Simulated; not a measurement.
# Dy4S8Rb2Ir2, r2SCAN: a self-consistent calculation at fixed positions

Program: an electronic-structure code (development build), plane waves with its own PAW datasets. The cell is a known structure type with other elements put in, at an estimated volume. It was generated, and needn't be a real material.

## Input

Lengths are in Å, energies in eV and positions fractional. Keys for the starting density, mixing and convergence are left out.

```yaml
crystal:
  lattice:
    - [3.983437, 0.0, 0.0]
    - [1.991718, -6.801991, 0.0]
    - [0.0, 0.0, -13.804906]
  atoms:
    - { symbol: Dy, position: [0.36583, 0.26834, 0.93691] }
    - { symbol: Dy, position: [0.63417, 0.73166, 0.43691] }
    - { symbol: Dy, position: [0.63417, 0.73166, 0.06309] }
    - { symbol: Dy, position: [0.36583, 0.26834, 0.56309] }
    - { symbol: S, position: [0.0, 0.0, 0.0] }
    - { symbol: S, position: [0.0, 0.0, 0.5] }
    - { symbol: Rb, position: [0.11032, 0.77936, 0.75] }
    - { symbol: Rb, position: [0.88968, 0.22064, 0.25] }
    - { symbol: S, position: [0.43042, 0.13916, 0.75] }
    - { symbol: S, position: [0.56958, 0.86084, 0.25] }
    - { symbol: S, position: [0.26343, 0.47314, 0.39051] }
    - { symbol: S, position: [0.73657, 0.52686, 0.89051] }
    - { symbol: S, position: [0.73657, 0.52686, 0.60949] }
    - { symbol: S, position: [0.26343, 0.47314, 0.10949] }
    - { symbol: Ir, position: [0.8366, 0.3268, 0.75] }
    - { symbol: Ir, position: [0.1634, 0.6732, 0.25] }
kpoints:
  mp_grid: { grid: [5, 3, 2], shift: [0.0, 0.0, 0.5] }
magnetization:
  spin_polarized: false
scf:
  occupations: { method: fermi_dirac }
  lower_state_search: standard
hamiltonian:
  pseudopotentials: { kind: paw }
  xc: r2scan
basis:
  ecutwfc: 500
```

## Result

- Free energy: -80179.9301 eV per cell, -5011.2456 eV per atom (its zero depends on the PAW datasets)
- Energy extrapolated to zero smearing: -80179.3980 eV per cell
- Valence electrons: 180
- k-points at the start of the run: 8
- Spin: not polarised

Electrons near each atom are the smooth valence density's integral over a sphere (radii in Å: Dy 1.40, S 1.32, Rb 1.40, Ir 1.40). The spheres may overlap, only waves up to 11 Å⁻¹ are summed, and the values aren't ionic charges.

| Atom | Electrons |
|---|---|
| Dy 1 | 17.82 |
| Dy 2 | 17.82 |
| Dy 3 | 17.82 |
| Dy 4 | 17.82 |
| S 5 | 5.37 |
| S 6 | 5.37 |
| Rb 7 | 7.50 |
| Rb 8 | 7.50 |
| S 9 | 5.55 |
| S 10 | 5.55 |
| S 11 | 5.51 |
| S 12 | 5.51 |
| S 13 | 5.51 |
| S 14 | 5.51 |
| Ir 15 | 16.08 |
| Ir 16 | 16.08 |

Long-wave Fourier components of the smooth valence density, as its integral over the cell times exp(-iG·r), in electrons:

| h k l | d, Å | Re | Im |
|---|---|---|---|
| 0 0 2 | 6.902 | 8.91 | 0.00 |
| 0 1 0 | 6.802 | -22.9 | 0.00 |
| 0 1 1 | 6.101 | 44.1 | 0.00 |
| 0 1 -1 | 6.101 | -44.1 | 0.00 |
| 0 1 2 | 4.845 | 4.97 | 0.00 |
| 0 1 -2 | 4.845 | 4.97 | 0.00 |
| 1 0 0 | 3.823 | -18.1 | 0.00 |
| 1 1 0 | 3.823 | -18.1 | 0.00 |
| 0 1 3 | 3.811 | 35.2 | 0.00 |
| 0 1 -3 | 3.811 | -35.2 | 0.00 |
| 1 0 1 | 3.684 | -2.98 | 0.00 |
| 1 0 -1 | 3.684 | 2.98 | 0.00 |
| 1 1 1 | 3.684 | 2.98 | 0.00 |
| 1 1 -1 | 3.684 | -2.98 | 0.00 |

This state isn't known to be the ground state.
